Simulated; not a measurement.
# Mo6Si2N2, a composed functional: a self-consistent calculation at fixed positions

Program: an electronic-structure code (development build), plane waves with its own PAW datasets. The cell is a known structure type with other elements put in, then strained and with its atoms displaced. It was generated, and needn't be a real material.

## Input

Lengths are in Å, energies in eV and positions fractional. Keys for the starting density, mixing and convergence are left out.

```yaml
crystal:
  lattice:
    - [5.349411, -0.119953, -0.097278]
    - [-0.119953, 5.71882, 0.081489]
    - [-0.07261, 0.060825, 4.098158]
  atoms:
    - { symbol: Mo, position: [0.208777, 0.694181, 0.100498] }
    - { symbol: Mo, position: [0.721248, 0.797985, 0.949676] }
    - { symbol: Mo, position: [0.789399, 0.32101, 0.028319] }
    - { symbol: Mo, position: [0.267914, 0.201539, 0.993943] }
    - { symbol: Si, position: [0.978931, 0.500933, 0.549257] }
    - { symbol: Si, position: [0.497409, 0.997922, 0.472702] }
    - { symbol: Mo, position: [0.984712, 0.000291, 0.576237] }
    - { symbol: Mo, position: [0.499845, 0.544349, 0.499704] }
    - { symbol: "N", position: [0.988026, 0.007763, 0.048617] }
    - { symbol: "N", position: [0.512821, 0.471199, 0.987338] }
kpoints:
  mp_grid: { grid: [4, 3, 5], shift: [0.5, 0.0, 0.5] }
magnetization:
  spin_polarized: false
scf:
  occupations: { method: fermi_dirac, width: 0.0471 }
  lower_state_search: "off"
hamiltonian:
  pseudopotentials: { kind: paw }
  xc:
    exchange: { pbe: { weight: 1.0, kappa: 0.922, mu: 0.1148 } }
    correlation: lyp
total_charge: 2
basis:
  ecutwfc: 420
```

## Result

- Free energy: -31320.5242 eV per cell, -3132.0524 eV per atom (its zero depends on the PAW datasets)
- Energy extrapolated to zero smearing: -31320.5069 eV per cell
- Valence electrons: 100
- k-points at the start of the run: 30
- Spin: not polarised

Electrons near each atom are the smooth valence density's integral over a sphere (radii in Å: Mo 1.40, Si 1.40, N 1.02). The spheres may overlap, only waves up to 11 Å⁻¹ are summed, and the values aren't ionic charges.

| Atom | Electrons |
|---|---|
| Mo 1 | 12.97 |
| Mo 2 | 13.39 |
| Mo 3 | 13.47 |
| Mo 4 | 13.33 |
| Si 5 | 3.72 |
| Si 6 | 3.54 |
| Mo 7 | 13.18 |
| Mo 8 | 13.08 |
| N 9 | 5.51 |
| N 10 | 5.48 |

Long-wave Fourier components of the smooth valence density, as its integral over the cell times exp(-iG·r), in electrons:

| h k l | d, Å | Re | Im |
|---|---|---|---|
| 0 1 0 | 5.713 | -1.58 | 2.72 |
| 1 0 0 | 5.343 | 2.33 | 2.00 |
| 0 0 1 | 4.095 | 22.2 | -0.15 |
| 1 -1 0 | 3.988 | 21.2 | 2.42 |
| 1 1 0 | 3.822 | 18.9 | -2.89 |
| 0 1 1 | 3.373 | 0.63 | 0.55 |
| 1 0 -1 | 3.307 | 8.46 | -0.43 |
| 0 1 -1 | 3.285 | -1.67 | -9.92 |
| 1 0 1 | 3.197 | -3.69 | 1.69 |
| 1 -1 -1 | 2.925 | -4.85 | -14.6 |
| 0 2 0 | 2.857 | -0.59 | -2.11 |
| 1 1 -1 | 2.803 | -10.2 | 4.66 |
| 1 -1 1 | 2.794 | -6.42 | 6.65 |
| 1 1 1 | 2.785 | -7.86 | -4.32 |

This state isn't known to be the ground state.
